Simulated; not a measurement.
# Sc8W4, r2SCAN: a self-consistent calculation at fixed positions

Program: an electronic-structure code (development build), plane waves with its own PAW datasets. The cell is disordered. It was generated, and needn't be a real material.

## Input

Lengths are in Å, energies in eV and positions fractional. Keys for the starting density, mixing and convergence are left out.

```yaml
crystal:
  lattice:
    - [6.245137, -0.862915, -0.168003]
    - [-1.554361, 6.140194, 0.877147]
    - [-0.620092, -0.192647, 5.560574]
  atoms:
    - { symbol: Sc, position: [0.755854, 0.193003, 0.763065] }
    - { symbol: Sc, position: [0.331204, 0.921257, 0.767259] }
    - { symbol: Sc, position: [0.134935, 0.959369, 0.265912] }
    - { symbol: Sc, position: [0.192266, 0.257828, 0.789481] }
    - { symbol: Sc, position: [0.56489, 0.06365, 0.178618] }
    - { symbol: Sc, position: [0.46287, 0.317235, 0.445772] }
    - { symbol: Sc, position: [0.98074, 0.601973, 0.581502] }
    - { symbol: Sc, position: [0.277133, 0.570442, 0.090506] }
    - { symbol: W, position: [0.890738, 0.852613, 0.856174] }
    - { symbol: W, position: [0.698491, 0.727608, 0.280832] }
    - { symbol: W, position: [0.981632, 0.270067, 0.359841] }
    - { symbol: W, position: [0.611089, 0.455843, 0.956379] }
kpoints:
  mp_grid: { grid: [3, 3, 3], shift: [0.0, 0.0, 0.0] }
magnetization:
  spin_polarized: false
scf:
  occupations: { method: cold, width: 0.1084 }
  lower_state_search: "off"
hamiltonian:
  pseudopotentials: { kind: paw }
  xc: r2scan
basis:
  ecutwfc: 500
```

## Result

- Free energy: -58696.6092 eV per cell, -4891.3841 eV per atom (its zero depends on the PAW datasets)
- Energy extrapolated to zero smearing: -58696.6107 eV per cell
- Valence electrons: 144
- k-points at the start of the run: 14
- Spin: not polarised

Electrons near each atom are the smooth valence density's integral over a sphere (radii in Å: Sc 1.40, W 1.40). The spheres may overlap, only waves up to 11 Å⁻¹ are summed, and the values aren't ionic charges.

| Atom | Electrons |
|---|---|
| Sc 1 | 10.30 |
| Sc 2 | 10.11 |
| Sc 3 | 10.17 |
| Sc 4 | 10.32 |
| Sc 5 | 10.29 |
| Sc 6 | 10.15 |
| Sc 7 | 10.24 |
| Sc 8 | 10.07 |
| W 9 | 12.77 |
| W 10 | 12.84 |
| W 11 | 12.70 |
| W 12 | 12.86 |

Long-wave Fourier components of the smooth valence density, as its integral over the cell times exp(-iG·r), in electrons:

| h k l | d, Å | Re | Im |
|---|---|---|---|
| 0 1 0 | 5.903 | 1.53 | -7.79 |
| 1 0 0 | 5.821 | 3.37 | 6.37 |
| 0 0 1 | 5.528 | 6.77 | -1.76 |
| 1 -1 0 | 5.201 | 9.64 | -9.37 |
| 0 1 1 | 4.224 | 5.92 | 10.0 |
| 1 0 -1 | 4.201 | -13.8 | -5.53 |
| 1 -1 -1 | 4.127 | -2.77 | 8.09 |
| 0 1 -1 | 3.869 | -2.69 | 6.93 |
| 1 0 1 | 3.840 | -10.6 | 8.60 |
| 1 1 0 | 3.548 | -0.12 | 3.09 |
| 1 -1 1 | 3.521 | 13.3 | -2.17 |
| 1 -2 0 | 3.134 | -16.6 | -11.5 |
| 2 -1 0 | 3.097 | 3.70 | 11.5 |
| 1 1 -1 | 2.988 | 14.7 | 2.43 |

This state isn't known to be the ground state.
